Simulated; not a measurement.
# InNd3, a composed functional: a self-consistent calculation at fixed positions

Program: an electronic-structure code (development build), plane waves with its own PAW datasets. The cell matches entry 1538085 of the Crystallography Open Database, at 1.036 times its volume per atom.

## Input

Lengths are in Å, energies in eV and positions fractional. Keys for the starting density, mixing and convergence are left out.

```yaml
crystal:
  lattice:
    - [4.99864573, 0.0, 0.0]
    - [0.0, 4.99864573, 0.0]
    - [0.0, 0.0, 4.99864573]
  atoms:
    - { symbol: In, position: [0.0, 0.0, 0.0] }
    - { symbol: Nd, position: [0.0, 0.5, 0.5], spin: 3.0 }
    - { symbol: Nd, position: [0.5, 0.0, 0.5], spin: 3.0 }
    - { symbol: Nd, position: [0.5, 0.5, 0.0], spin: 3.0 }
kpoints:
  mp_grid: { grid: [4, 4, 4], shift: [0, 0, 0] }
magnetization:
  spin_polarized: true
scf:
  occupations: { method: fermi_dirac }
hamiltonian:
  pseudopotentials: { kind: paw }
  xc:
    exchange: pbe
    correlation: pbe
    exx: { coeff: 0.186, omega: 0.207 }
basis:
  ecutwfc: 420
```

## Result

- Free energy: -27601.1319 eV per cell, -6900.2830 eV per atom (its zero depends on the PAW datasets)
- Energy extrapolated to zero smearing: -27601.0787 eV per cell
- Valence electrons: 55
- k-points at the start of the run: 10
- Spin: collinear
- Total spin moment of the cell: about 11.2 μB

Electrons near each atom are the smooth valence density's integral over a sphere (radii in Å: In 1.40, Nd 1.40). The spheres may overlap, only waves up to 11 Å⁻¹ are summed, and the values aren't ionic charges. The spin moments are the program's own, from other spheres that don't overlap.

| Atom | Electrons | Spin moment, μB |
|---|---|---|
| In 1 | 11.49 | -0.09 |
| Nd 2 | 11.51 | 3.50 |
| Nd 3 | 11.51 | 3.50 |
| Nd 4 | 11.51 | 3.50 |

Long-wave Fourier components of the smooth valence density, as its integral over the cell times exp(-iG·r), in electrons:

| h k l | d, Å | Re | Im |
|---|---|---|---|
| 0 0 1 | 4.999 | 0.28 | 0.00 |
| 0 1 0 | 4.999 | 0.28 | 0.00 |
| 1 0 0 | 4.999 | 0.28 | 0.00 |
| 0 1 1 | 3.535 | 0.95 | 0.00 |
| 0 1 -1 | 3.535 | 0.95 | 0.00 |
| 1 0 1 | 3.535 | 0.95 | 0.00 |
| 1 0 -1 | 3.535 | 0.95 | 0.00 |
| 1 1 0 | 3.535 | 0.95 | 0.00 |
| 1 -1 0 | 3.535 | 0.95 | 0.00 |
| 1 1 1 | 2.886 | 25.7 | 0.00 |
| 1 1 -1 | 2.886 | 25.7 | 0.00 |
| 1 -1 1 | 2.886 | 25.7 | 0.00 |
| 1 -1 -1 | 2.886 | 25.7 | 0.00 |
| 0 0 2 | 2.499 | 21.2 | 0.00 |

This state isn't known to be the ground state. An open f shell has many self-consistent states, and a run often ends in a higher one.
